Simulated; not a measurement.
# Sn3NiSr, PBE: a self-consistent calculation at fixed positions

Program: an electronic-structure code (development build), plane waves with its own PAW datasets. The cell is strained, with displaced atoms. It was generated, and needn't be a real material.

## Input

Lengths are in Å, energies in eV and positions fractional. Keys for the starting density, mixing and convergence are left out.

```yaml
crystal:
  lattice:
    - [-0.047839, 4.791759, -0.015807]
    - [4.807289, -0.047839, -0.03835]
    - [2.423739, 2.390102, -5.492558]
  atoms:
    - { symbol: Sn, position: [0.756532, 0.228237, 0.50217] }
    - { symbol: Sn, position: [0.216127, 0.752885, 0.494448] }
    - { symbol: Sn, position: [0.435573, 0.413564, 0.14569] }
    - { symbol: Ni, position: [0.655743, 0.685275, 0.670685] }
    - { symbol: Sr, position: [0.989327, 0.064615, 0.985023] }
kpoints:
  mp_grid: { grid: [4, 4, 4], shift: [0.0, 0.0, 0.0] }
magnetization:
  spin_polarized: false
scf:
  occupations: { method: fermi_dirac }
  lower_state_search: "off"
hamiltonian:
  pseudopotentials: { kind: paw }
  xc: pbe
basis:
  ecutwfc: 420
```

## Result

- Free energy: -27458.4237 eV per cell, -5491.6847 eV per atom (its zero depends on the PAW datasets)
- Energy extrapolated to zero smearing: -27458.4032 eV per cell
- Valence electrons: 70
- k-points at the start of the run: 36
- Spin: not polarised

Electrons near each atom are the smooth valence density's integral over a sphere (radii in Å: Sn 1.40, Ni 1.38, Sr 1.40). The spheres may overlap, only waves up to 11 Å⁻¹ are summed, and the values aren't ionic charges.

| Atom | Electrons |
|---|---|
| Sn 1 | 12.31 |
| Sn 2 | 12.31 |
| Sn 3 | 12.32 |
| Ni 4 | 17.75 |
| Sr 5 | 8.04 |

Long-wave Fourier components of the smooth valence density, as the integral over the cell of the density times exp(-iG·r), in electrons:

| h k l | d, Å | Re | Im |
|---|---|---|---|
| 0 0 1 | 5.465 | -16.5 | 5.71 |
| 0 1 1 | 4.426 | -14.5 | -10.7 |
| 1 0 1 | 4.399 | -13.2 | -8.03 |
| 1 0 0 | 4.377 | -9.31 | 9.56 |
| 0 1 0 | 4.374 | -7.64 | 6.48 |
| 1 -1 0 | 3.428 | 10.1 | 3.39 |
| 1 1 1 | 3.360 | 10.6 | -4.82 |
| 0 1 2 | 2.926 | 15.9 | 4.48 |
| 1 -1 -1 | 2.912 | 21.2 | -5.35 |
| 1 0 2 | 2.910 | 19.3 | 9.50 |
| 1 -1 1 | 2.895 | 14.4 | 6.44 |
| 1 0 -1 | 2.890 | 14.2 | -6.65 |
| 1 1 2 | 2.883 | 19.2 | 8.05 |
| 0 1 -1 | 2.881 | 14.7 | -11.2 |

This state isn't known to be the ground state. Spin polarisation was switched off, and a magnetic state may lie much lower.
